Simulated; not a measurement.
# Er3Ge2NiAl3, PBE: a self-consistent calculation at fixed positions

Program: an electronic-structure code (development build), plane waves with its own PAW datasets. The cell is strained, with displaced atoms. It was generated, and needn't be a real material.

## Input

Lengths are in Å, energies in eV and positions fractional. Keys for the starting density, mixing and convergence are left out.

```yaml
crystal:
  lattice:
    - [6.823019, -0.059235, -0.05642]
    - [-3.462808, 5.975594, 0.111847]
    - [-0.034235, 0.058601, 4.189535]
  atoms:
    - { symbol: Er, position: [0.98708, 0.398517, 0.516945] }
    - { symbol: Er, position: [0.405678, 0.998, 0.500067] }
    - { symbol: Er, position: [0.59172, 0.59265, 0.499025] }
    - { symbol: Ge, position: [0.666139, 0.335146, 0.997148] }
    - { symbol: Ge, position: [0.329719, 0.665535, 0.990893] }
    - { symbol: Ni, position: [0.994316, 0.992759, 0.497947] }
    - { symbol: Al, position: [0.773098, 0.007682, 0.983705] }
    - { symbol: Al, position: [0.234148, 0.234112, 0.991929] }
    - { symbol: Al, position: [0.003364, 0.77159, 0.99869] }
kpoints:
  mp_grid: { grid: [3, 3, 4], shift: [0.5, 0.0, 0.5] }
magnetization:
  spin_polarized: false
scf:
  occupations: { method: fermi_dirac }
  lower_state_search: "off"
hamiltonian:
  pseudopotentials: { kind: paw }
  xc: pbe
basis:
  ecutwfc: 420
```

## Result

- Free energy: -52306.4645 eV per cell, -5811.8294 eV per atom (its zero depends on the PAW datasets)
- Energy extrapolated to zero smearing: -52305.6335 eV per cell
- Valence electrons: 121
- k-points at the start of the run: 18
- Spin: not polarised

Electrons near each atom are the smooth valence density's integral over a sphere (radii in Å: Er 1.40, Ge 1.40, Ni 1.38, Al 1.40). The spheres may overlap, only waves up to 11 Å⁻¹ are summed, and the values aren't ionic charges.

| Atom | Electrons |
|---|---|
| Er 1 | 20.09 |
| Er 2 | 20.07 |
| Er 3 | 20.08 |
| Ge 4 | 13.15 |
| Ge 5 | 13.11 |
| Ni 6 | 17.72 |
| Al 7 | 2.20 |
| Al 8 | 2.19 |
| Al 9 | 2.20 |

Long-wave Fourier components of the smooth valence density, as its integral over the cell times exp(-iG·r), in electrons:

| h k l | d, Å | Re | Im |
|---|---|---|---|
| 1 -1 0 | 5.960 | -6.73 | -0.62 |
| 0 1 0 | 5.944 | -5.98 | 0.04 |
| 1 0 0 | 5.874 | -6.15 | 1.68 |
| 0 0 1 | 4.188 | -40.9 | 2.64 |
| 1 -1 -1 | 3.473 | -11.9 | 2.32 |
| 0 1 1 | 3.469 | -13.3 | -2.00 |
| 1 -2 0 | 3.452 | 14.2 | -30.9 |
| 2 -1 0 | 3.411 | 13.6 | 29.7 |
| 1 0 -1 | 3.410 | -13.3 | -2.93 |
| 1 0 1 | 3.410 | -12.8 | -0.51 |
| 1 1 0 | 3.401 | 16.4 | -30.8 |
| 1 -1 1 | 3.382 | -14.5 | -1.82 |
| 0 1 -1 | 3.379 | -14.7 | 1.52 |
| 2 -2 0 | 2.980 | 30.0 | -0.12 |

This state isn't known to be the ground state.
